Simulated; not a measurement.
# Os2O4, PBE with spin-orbit coupling: a self-consistent calculation at fixed positions

Program: an electronic-structure code (development build), plane waves with its own PAW datasets. The cell is strained, with displaced atoms. It was generated, and needn't be a real material.

## Input

Lengths are in Å, energies in eV and positions fractional. Keys for the starting density, mixing and convergence are left out.

```yaml
crystal:
  lattice:
    - [4.40428, -0.012601, -0.021553]
    - [-0.012601, 4.445864, 0.001975]
    - [-0.015249, 0.001397, 3.142864]
  atoms:
    - { symbol: Os, position: [0.982771, 0.013212, 0.972431] }
    - { symbol: Os, position: [0.514179, 0.502273, 0.529702] }
    - { symbol: O, position: [0.311962, 0.314547, 0.032252] }
    - { symbol: O, position: [0.119544, 0.856627, 0.518221] }
    - { symbol: O, position: [0.70024, 0.732988, 0.016621] }
    - { symbol: O, position: [0.769871, 0.175145, 0.45808] }
kpoints:
  mp_grid: { grid: [4, 4, 6], shift: [0.5, 0.0, 0.0] }
magnetization:
  noncollinear: true
  spin_orbit: true
scf:
  occupations: { method: fermi_dirac }
hamiltonian:
  pseudopotentials: { kind: paw_fr }
  xc: pbe
basis:
  ecutwfc: 420
```

## Result

- Free energy: -25090.1423 eV per cell, -4181.6904 eV per atom (its zero depends on the PAW datasets)
- Energy extrapolated to zero smearing: -25090.0950 eV per cell
- Valence electrons: 56
- k-points at the start of the run: 48
- Spin: spinor wavefunctions, with every site's spin moment under 0.01 μB

Electrons near each atom are the smooth valence density's integral over a sphere (radii in Å: Os 1.40, O 0.95). The spheres may overlap, only waves up to 11 Å⁻¹ are summed, and the values aren't ionic charges.

| Atom | Electrons |
|---|---|
| Os 1 | 16.61 |
| Os 2 | 15.39 |
| O 3 | 5.81 |
| O 4 | 5.99 |
| O 5 | 5.92 |
| O 6 | 5.92 |

Long-wave Fourier components of the smooth valence density, as its integral over the cell times exp(-iG·r), in electrons:

| h k l | d, Å | Re | Im |
|---|---|---|---|
| 0 1 0 | 4.446 | 2.87 | -1.00 |
| 1 0 0 | 4.404 | 0.81 | 4.09 |
| 0 0 1 | 3.143 | 0.06 | 1.30 |
| 1 -1 0 | 3.138 | 23.3 | 0.06 |
| 1 1 0 | 3.120 | 19.9 | 2.88 |
| 1 0 -1 | 2.570 | 8.12 | -1.33 |
| 0 1 1 | 2.567 | 7.29 | 0.02 |
| 0 1 -1 | 2.565 | 10.2 | -0.10 |
| 1 0 1 | 2.546 | 9.37 | -0.27 |
| 1 -1 -1 | 2.229 | 8.67 | 2.07 |
| 0 2 0 | 2.223 | 3.79 | 1.15 |
| 1 1 -1 | 2.221 | -12.5 | -2.41 |
| 1 -1 1 | 2.212 | 10.3 | 5.76 |
| 1 1 1 | 2.207 | -11.1 | 2.71 |

This state isn't known to be the ground state.
